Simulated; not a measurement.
# CoCd2Na3O6, a composed functional: a self-consistent calculation at fixed positions

Program: an electronic-structure code (development build), plane waves with its own PAW datasets. The cell is a known structure type with other elements put in, at an estimated volume. It was generated, and needn't be a real material.

## Input

Lengths are in Å, energies in eV and positions fractional. Keys for the starting density, mixing and convergence are left out.

```yaml
crystal:
  lattice:
    - [2.799967, 4.837026, 0.0]
    - [2.799967, -4.837026, 0.0]
    - [1.919473, 0.0, -5.288056]
  atoms:
    - { symbol: Co, position: [0.0, 0.0, 0.0] }
    - { symbol: Cd, position: [0.66744, 0.33256, 0.0] }
    - { symbol: Cd, position: [0.33256, 0.66744, 0.0] }
    - { symbol: Na, position: [0.5, 0.5, 0.5] }
    - { symbol: Na, position: [0.8322, 0.1678, 0.5] }
    - { symbol: Na, position: [0.1678, 0.8322, 0.5] }
    - { symbol: O, position: [0.6362, 0.9292, 0.2153] }
    - { symbol: O, position: [0.0708, 0.3638, 0.7847] }
    - { symbol: O, position: [0.3638, 0.0708, 0.7847] }
    - { symbol: O, position: [0.9292, 0.6362, 0.2153] }
    - { symbol: O, position: [0.7788, 0.7788, 0.7946] }
    - { symbol: O, position: [0.2212, 0.2212, 0.2054] }
kpoints:
  mp_grid: { grid: [4, 4, 4], shift: [0.5, 0.5, 0.0] }
magnetization:
  spin_polarized: false
scf:
  occupations: { method: fermi_dirac }
  lower_state_search: "off"
hamiltonian:
  pseudopotentials: { kind: paw }
  xc:
    exchange: { pbe: { weight: 1.0, kappa: 0.905, mu: 0.1364 } }
    correlation: lyp
basis:
  ecutwfc: 420
```

## Result

- Free energy: -29261.3239 eV per cell, -2438.4437 eV per atom (its zero depends on the PAW datasets)
- Energy extrapolated to zero smearing: -29261.1524 eV per cell
- Valence electrons: 120
- k-points at the start of the run: 22
- Spin: not polarised

Electrons near each atom are the smooth valence density's integral over a sphere (radii in Å: Co 1.39, Cd 1.40, Na 1.40, O 0.95). The spheres may overlap, only waves up to 11 Å⁻¹ are summed, and the values aren't ionic charges.

| Atom | Electrons |
|---|---|
| Co 1 | 17.22 |
| Cd 2 | 18.85 |
| Cd 3 | 18.85 |
| Na 4 | 8.49 |
| Na 5 | 8.48 |
| Na 6 | 8.48 |
| O 7 | 5.57 |
| O 8 | 5.57 |
| O 9 | 5.57 |
| O 10 | 5.57 |
| O 11 | 5.57 |
| O 12 | 5.57 |

Long-wave Fourier components of the smooth valence density, as its integral over the cell times exp(-iG·r), in electrons:

| h k l | d, Å | Re | Im |
|---|---|---|---|
| 0 0 1 | 5.288 | 33.6 | 0.00 |
| 1 -1 0 | 4.837 | 2.58 | 0.00 |
| 0 1 0 | 4.624 | 2.69 | 0.00 |
| 1 0 0 | 4.624 | 2.69 | 0.00 |
| 0 1 1 | 4.152 | 1.71 | 0.00 |
| 1 0 1 | 4.152 | 1.71 | 0.00 |
| 1 -1 1 | 3.569 | -0.07 | 0.00 |
| 1 -1 -1 | 3.569 | -0.07 | 0.00 |
| 0 1 -1 | 3.056 | -2.04 | 0.00 |
| 1 0 -1 | 3.056 | -2.04 | 0.00 |
| 1 1 1 | 2.762 | 16.1 | 0.00 |
| 1 -2 0 | 2.750 | 16.2 | 0.00 |
| 2 -1 0 | 2.750 | 16.2 | 0.00 |
| 0 1 2 | 2.665 | -4.05 | 0.00 |

This state isn't known to be the ground state.
